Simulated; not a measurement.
# Cu4Mg8, r2SCAN: a self-consistent calculation at fixed positions

Program: an electronic-structure code (development build), plane waves with its own PAW datasets. The cell matches entry 1563767 of the Crystallography Open Database, at 1.009 times its volume per atom.

## Input

Lengths are in Å, energies in eV and positions fractional. Keys for the starting density, mixing and convergence are left out.

```yaml
crystal:
  lattice:
    - [0.0, 4.52693563, 9.17993427]
    - [2.63884875, 0.0, 9.17993427]
    - [2.63884875, 4.52693563, 0.0]
  atoms:
    - { symbol: Cu, position: [0.4986, 0.4986, 0.7514] }
    - { symbol: Cu, position: [0.7514, 0.7514, 0.4986] }
    - { symbol: Cu, position: [0.5014, 0.5014, 0.2486] }
    - { symbol: Cu, position: [0.2486, 0.2486, 0.5014] }
    - { symbol: Mg, position: [0.04148, 0.04148, 0.20852] }
    - { symbol: Mg, position: [0.20852, 0.20852, 0.04148] }
    - { symbol: Mg, position: [0.95852, 0.95852, 0.79148] }
    - { symbol: Mg, position: [0.79148, 0.79148, 0.95852] }
    - { symbol: Mg, position: [0.45979, 0.79021, 0.45979] }
    - { symbol: Mg, position: [0.79021, 0.45979, 0.79021] }
    - { symbol: Mg, position: [0.54021, 0.20979, 0.54021] }
    - { symbol: Mg, position: [0.20979, 0.54021, 0.20979] }
kpoints:
  mp_grid: { grid: [4, 4, 4], shift: [0.5, 0.5, 0.0] }
magnetization:
  spin_polarized: false
scf:
  occupations: { method: fermi_dirac, width: 0.0229 }
  lower_state_search: "off"
hamiltonian:
  pseudopotentials: { kind: paw }
  xc: r2scan
basis:
  ecutwfc: 500
```

## Result

- Free energy: -41937.4141 eV per cell, -3494.7845 eV per atom (its zero depends on the PAW datasets)
- Energy extrapolated to zero smearing: -41937.4087 eV per cell
- Valence electrons: 156
- k-points at the start of the run: 15
- Spin: not polarised

Electrons near each atom are the smooth valence density's integral over a sphere (radii in Å: Cu 1.40, Mg 1.40). The spheres may overlap, only waves up to 11 Å⁻¹ are summed, and the values aren't ionic charges.

| Atom | Electrons |
|---|---|
| Cu 1 | 18.55 |
| Cu 2 | 18.55 |
| Cu 3 | 18.55 |
| Cu 4 | 18.55 |
| Mg 5 | 8.92 |
| Mg 6 | 8.92 |
| Mg 7 | 8.92 |
| Mg 8 | 8.92 |
| Mg 9 | 8.91 |
| Mg 10 | 8.91 |
| Mg 11 | 8.91 |
| Mg 12 | 8.91 |

Long-wave Fourier components of the smooth valence density, as its integral over the cell times exp(-iG·r), in electrons:

| h k l | d, Å | Re | Im |
|---|---|---|---|
| 2 2 0 | 4.590 | 50.9 | 0.00 |
| 0 0 1 | 4.425 | -24.8 | 0.00 |
| 0 1 0 | 4.425 | -24.8 | 0.00 |
| 1 0 0 | 4.425 | -24.8 | 0.00 |
| 1 1 1 | 4.425 | 24.8 | 0.00 |
| 0 1 -1 | 4.060 | -0.72 | 0.00 |
| 2 1 1 | 4.060 | 0.72 | 0.00 |
| 1 1 -1 | 3.656 | 21.3 | 0.00 |
| 1 2 0 | 3.656 | -21.3 | 0.00 |
| 2 1 0 | 3.656 | -21.3 | 0.00 |
| 2 2 1 | 3.656 | -21.3 | 0.00 |
| 2 2 -1 | 2.860 | -0.18 | 0.00 |
| 2 3 0 | 2.860 | -0.18 | 0.00 |
| 3 2 0 | 2.860 | -0.18 | 0.00 |

This state isn't known to be the ground state.
